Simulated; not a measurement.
# Tl2Se4Al2, r2SCAN: a self-consistent calculation at fixed positions

Program: an electronic-structure code (development build), plane waves with its own PAW datasets. The cell is strained, with displaced atoms. It was generated, and needn't be a real material.

## Input

Lengths are in Å, energies in eV and positions fractional. Keys for the starting density, mixing and convergence are left out.

```yaml
crystal:
  lattice:
    - [-0.051986, 0.059735, 6.10077]
    - [4.0429, -4.093993, 2.978574]
    - [4.135106, 4.134213, -3.045404]
  atoms:
    - { symbol: Tl, position: [0.249693, 0.000815, 0.004498] }
    - { symbol: Tl, position: [0.738235, 0.990645, 0.000852] }
    - { symbol: Se, position: [0.678385, 0.50371, 0.839794] }
    - { symbol: Se, position: [0.193301, 0.183851, 0.521069] }
    - { symbol: Se, position: [0.319727, 0.511737, 0.169079] }
    - { symbol: Se, position: [0.831038, 0.810726, 0.492611] }
    - { symbol: Al, position: [0.728441, 0.499605, 0.484779] }
    - { symbol: Al, position: [0.246285, 0.484008, 0.499755] }
kpoints:
  mp_grid: { grid: [4, 3, 3], shift: [0.0, 0.0, 0.5] }
magnetization:
  spin_polarized: false
scf:
  occupations: { method: fermi_dirac }
  lower_state_search: "off"
hamiltonian:
  pseudopotentials: { kind: paw }
  xc: r2scan
basis:
  ecutwfc: 500
```

## Result

- Free energy: -45916.8013 eV per cell, -5739.6002 eV per atom (its zero depends on the PAW datasets)
- Energy extrapolated to zero smearing: -45916.8007 eV per cell
- Valence electrons: 96
- k-points at the start of the run: 19
- Spin: not polarised

Electrons near each atom are the smooth valence density's integral over a sphere (radii in Å: Tl 1.40, Se 1.40, Al 1.40). The spheres may overlap, only waves up to 11 Å⁻¹ are summed, and the values aren't ionic charges.

| Atom | Electrons |
|---|---|
| Tl 1 | 11.18 |
| Tl 2 | 11.19 |
| Se 3 | 15.04 |
| Se 4 | 15.22 |
| Se 5 | 15.12 |
| Se 6 | 15.15 |
| Al 7 | 2.18 |
| Al 8 | 2.37 |

Long-wave Fourier components of the smooth valence density, as the integral over the cell of the density times exp(-iG·r), in electrons:

| h k l | d, Å | Re | Im |
|---|---|---|---|
| 0 0 1 | 5.850 | 3.77 | 0.30 |
| 0 1 0 | 5.791 | 0.14 | 1.97 |
| 1 0 0 | 4.958 | -1.20 | -1.00 |
| 1 0 -1 | 4.929 | 1.12 | 0.98 |
| 1 1 -1 | 4.868 | 0.95 | -0.15 |
| 1 1 0 | 4.850 | -7.38 | 0.49 |
| 0 1 -1 | 4.143 | -5.51 | 0.35 |
| 0 1 1 | 4.088 | -0.18 | 1.48 |
| 1 -1 0 | 3.186 | 32.0 | -1.58 |
| 1 0 1 | 3.184 | -30.9 | 1.48 |
| 1 -1 -1 | 3.166 | -35.5 | 0.08 |
| 1 0 -2 | 3.161 | 35.3 | 1.48 |
| 1 1 -2 | 3.157 | -35.4 | -0.69 |
| 1 1 1 | 3.142 | 37.8 | -3.37 |

This state isn't known to be the ground state.
